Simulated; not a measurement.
# Ni4Er, PBE: a self-consistent calculation at fixed positions

Program: an electronic-structure code (development build), plane waves with its own PAW datasets. The cell is a crystal's, with a point defect. It was generated, and needn't be a real material.

## Input

Lengths are in Å, energies in eV and positions fractional. Keys for the starting density, mixing and convergence are left out.

```yaml
crystal:
  lattice:
    - [2.484539, 4.179687, -0.105033]
    - [-2.482009, 4.178227, -0.025851]
    - [-0.064482, -0.061538, 4.155167]
  atoms:
    - { symbol: Ni, position: [0.487793, 0.508121, 0.475095] }
    - { symbol: Ni, position: [0.006662, 0.471456, 0.502713] }
    - { symbol: Er, position: [0.050085, 0.989449, 0.023273] }
    - { symbol: Ni, position: [0.282136, 0.34442, 0.980328] }
    - { symbol: Ni, position: [0.684766, 0.626664, 0.948985] }
kpoints:
  mp_grid: { grid: [4, 4, 4], shift: [0.0, 0.0, 0.0] }
magnetization:
  spin_polarized: false
scf:
  occupations: { method: fermi_dirac }
  lower_state_search: "off"
hamiltonian:
  pseudopotentials: { kind: paw }
  xc: pbe
basis:
  ecutwfc: 420
```

## Result

- Free energy: -35444.0858 eV per cell, -7088.8172 eV per atom (its zero depends on the PAW datasets)
- Energy extrapolated to zero smearing: -35443.6750 eV per cell
- Valence electrons: 94
- k-points at the start of the run: 36
- Spin: not polarised

Electrons near each atom are the smooth valence density's integral over a sphere (radii in Å: Ni 1.38, Er 1.40). The spheres may overlap, only waves up to 11 Å⁻¹ are summed, and the values aren't ionic charges.

| Atom | Electrons |
|---|---|
| Ni 1 | 17.58 |
| Ni 2 | 17.72 |
| Er 3 | 20.05 |
| Ni 4 | 17.73 |
| Ni 5 | 17.65 |

Long-wave Fourier components of the smooth valence density, as its integral over the cell times exp(-iG·r), in electrons:

| h k l | d, Å | Re | Im |
|---|---|---|---|
| 0 1 0 | 4.268 | -32.9 | -2.61 |
| 1 0 0 | 4.268 | 7.26 | -8.22 |
| 1 1 0 | 4.178 | 0.20 | -9.28 |
| 0 0 1 | 4.152 | 16.3 | 2.10 |
| 1 0 -1 | 3.042 | 8.93 | -2.59 |
| 0 1 1 | 2.993 | 23.1 | -3.46 |
| 1 1 -1 | 2.991 | -2.62 | 2.82 |
| 0 1 -1 | 2.959 | 25.6 | 4.84 |
| 1 0 1 | 2.915 | 2.55 | -5.85 |
| 1 1 1 | 2.901 | 1.98 | -11.4 |
| 1 -1 0 | 2.482 | 34.5 | -0.10 |
| 1 2 0 | 2.429 | 34.4 | 8.63 |
| 2 1 0 | 2.429 | 8.68 | -2.16 |
| 1 -1 -1 | 2.161 | 30.0 | -8.63 |

This state isn't known to be the ground state.
